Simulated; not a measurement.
# HgSnCu2S4, r2SCAN +U: a self-consistent calculation at fixed positions

Program: an electronic-structure code (development build), plane waves with its own PAW datasets. The cell matches entry 2312276 of the Crystallography Open Database, at 1.033 times its volume per atom.

## Input

Lengths are in Å, energies in eV and positions fractional. Keys for the starting density, mixing and convergence are left out.

```yaml
crystal:
  lattice:
    - [0.0, 5.64024, 0.0]
    - [5.64024, 0.0, 0.0]
    - [2.82012, 2.82012, -5.488818]
  atoms:
    - { symbol: Hg, position: [0.0, 0.0, 0.0] }
    - { symbol: Sn, position: [0.5, 0.5, 0.0] }
    - { symbol: Cu, position: [0.25, 0.75, 0.5] }
    - { symbol: Cu, position: [0.75, 0.25, 0.5] }
    - { symbol: S, position: [0.60342, 0.60342, 0.27356] }
    - { symbol: S, position: [0.39658, 0.87698, 0.72644] }
    - { symbol: S, position: [0.12302, 0.12302, 0.27356] }
    - { symbol: S, position: [0.87698, 0.39658, 0.72644] }
kpoints:
  mp_grid: { grid: [4, 4, 4], shift: [0.0, 0.0, 0.0] }
magnetization:
  spin_polarized: true
scf:
  occupations: { method: fermi_dirac, width: 0.0158 }
hamiltonian:
  pseudopotentials: { kind: paw }
  xc: r2scan
  hubbard:
    projectors: all-electron-ortho-atomic
    sites: [{ species: Cu, l: d, u_eff: 2.37 }]
    double_counting: amf
basis:
  ecutwfc: 500
```

## Result

- Free energy: -36755.2220 eV per cell, -4594.4028 eV per atom (its zero depends on the PAW datasets)
- Energy extrapolated to zero smearing: -36755.2215 eV per cell
- Valence electrons: 96
- k-points at the start of the run: 13
- Spin: collinear, with every site's spin moment under 0.01 μB

Electrons near each atom are the smooth valence density's integral over a sphere (radii in Å: Hg 1.40, Sn 1.40, Cu 1.40, S 1.32). The spheres may overlap, only waves up to 11 Å⁻¹ are summed, and the values aren't ionic charges.

| Atom | Electrons |
|---|---|
| Hg 1 | 18.57 |
| Sn 2 | 12.29 |
| Cu 3 | 18.58 |
| Cu 4 | 18.58 |
| S 5 | 5.41 |
| S 6 | 5.41 |
| S 7 | 5.41 |
| S 8 | 5.41 |

Long-wave Fourier components of the smooth valence density, as its integral over the cell times exp(-iG·r), in electrons:

| h k l | d, Å | Re | Im |
|---|---|---|---|
| 0 0 1 | 5.489 | -9.02 | 0.00 |
| 0 1 0 | 5.017 | 4.85 | 0.00 |
| 0 1 1 | 5.017 | 4.85 | 0.00 |
| 1 0 0 | 5.017 | 4.85 | 0.00 |
| 1 0 1 | 5.017 | 4.85 | 0.00 |
| 1 1 1 | 3.988 | -7.48 | 0.00 |
| 1 -1 0 | 3.988 | -7.48 | 0.00 |
| 1 1 0 | 3.227 | 51.8 | -11.6 |
| 1 1 2 | 3.227 | 51.8 | 11.6 |
| 1 -1 1 | 3.227 | 51.8 | -11.6 |
| 1 -1 -1 | 3.227 | 51.8 | 11.6 |
| 0 1 2 | 3.070 | 5.13 | 0.00 |
| 0 1 -1 | 3.070 | 5.13 | 0.00 |
| 1 0 2 | 3.070 | 5.13 | 0.00 |

This state isn't known to be the ground state.
